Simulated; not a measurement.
# Zn2Te2N3H8, a composed functional: a self-consistent calculation at fixed positions

Program: an electronic-structure code (development build), plane waves with its own PAW datasets. The cell is a crystal's, with a point defect. It was generated, and needn't be a real material.

## Input

Lengths are in Å, energies in eV and positions fractional. Keys for the starting density, mixing and convergence are left out.

```yaml
crystal:
  lattice:
    - [4.362171, 0.00735, 0.095285]
    - [0.012021, 6.823536, 0.05203]
    - [-1.008146, 0.052385, 6.936697]
  atoms:
    - { symbol: Zn, position: [0.763302, 0.960335, 0.552466] }
    - { symbol: Zn, position: [0.235721, 0.456651, 0.451244] }
    - { symbol: Te, position: [0.780672, 0.330187, 0.628039] }
    - { symbol: Te, position: [0.219744, 0.826864, 0.373672] }
    - { symbol: "N", position: [0.830234, 0.836483, 0.81751] }
    - { symbol: "N", position: [0.174894, 0.339449, 0.179827] }
    - { symbol: H, position: [0.814724, 0.683336, 0.807864] }
    - { symbol: H, position: [0.188231, 0.18433, 0.198861] }
    - { symbol: H, position: [0.057915, 0.864303, 0.878756] }
    - { symbol: H, position: [0.937645, 0.366913, 0.118815] }
    - { symbol: "N", position: [0.613964, 0.907193, 0.928511] }
    - { symbol: H, position: [0.597927, 0.041481, 0.918745] }
    - { symbol: H, position: [0.393766, 0.541242, 0.07969] }
    - { symbol: H, position: [0.748797, 0.885224, 0.059173] }
    - { symbol: H, position: [0.25385, 0.37616, 0.942921] }
kpoints:
  mp_grid: { grid: [4, 3, 3], shift: [0.0, 0.0, 0.5] }
magnetization:
  spin_polarized: false
scf:
  occupations: { method: fermi_dirac, width: 0.0479 }
  lower_state_search: "off"
hamiltonian:
  pseudopotentials: { kind: paw }
  xc: { exchange: { b88: 0.52, pbe: 0.48 }, correlation: pbe }
basis:
  ecutwfc: 420
```

## Result

- Free energy: -21907.9480 eV per cell, -1460.5299 eV per atom (its zero depends on the PAW datasets)
- Energy extrapolated to zero smearing: -21907.9273 eV per cell
- Valence electrons: 79
- k-points at the start of the run: 19
- Spin: not polarised

Electrons near each atom are the smooth valence density's integral over a sphere (radii in Å: Zn 1.40, Te 1.40, N 1.02, H 0.66). The spheres may overlap, only waves up to 11 Å⁻¹ are summed, and the values aren't ionic charges.

| Atom | Electrons |
|---|---|
| Zn 1 | 11.40 |
| Zn 2 | 11.36 |
| Te 3 | 14.21 |
| Te 4 | 14.21 |
| N 5 | 5.58 |
| N 6 | 5.05 |
| H 7 | 0.90 |
| H 8 | 0.88 |
| H 9 | 0.90 |
| H 10 | 0.85 |
| N 11 | 5.68 |
| H 12 | 1.18 |
| H 13 | 0.45 |
| H 14 | 0.95 |
| H 15 | 0.43 |

Long-wave Fourier components of the smooth valence density, as its integral over the cell times exp(-iG·r), in electrons:

| h k l | d, Å | Re | Im |
|---|---|---|---|
| 0 0 1 | 6.957 | -27.8 | 2.33 |
| 0 1 0 | 6.823 | 3.55 | 2.49 |
| 0 1 1 | 4.909 | 8.52 | 5.77 |
| 0 1 -1 | 4.834 | -2.04 | -1.42 |
| 1 0 0 | 4.330 | 7.71 | 2.42 |
| 1 0 -1 | 3.896 | 24.5 | 3.45 |
| 1 1 0 | 3.665 | 3.22 | 12.6 |
| 1 -1 0 | 3.647 | -8.18 | 15.9 |
| 1 0 1 | 3.490 | -33.8 | 1.04 |
| 0 0 2 | 3.478 | 12.3 | 2.49 |
| 0 2 0 | 3.411 | 2.36 | 37.4 |
| 1 -1 -1 | 3.389 | 10.3 | -3.98 |
| 1 1 -1 | 3.378 | -12.8 | -5.80 |
| 1 1 1 | 3.122 | -15.0 | -7.36 |

This state isn't known to be the ground state.
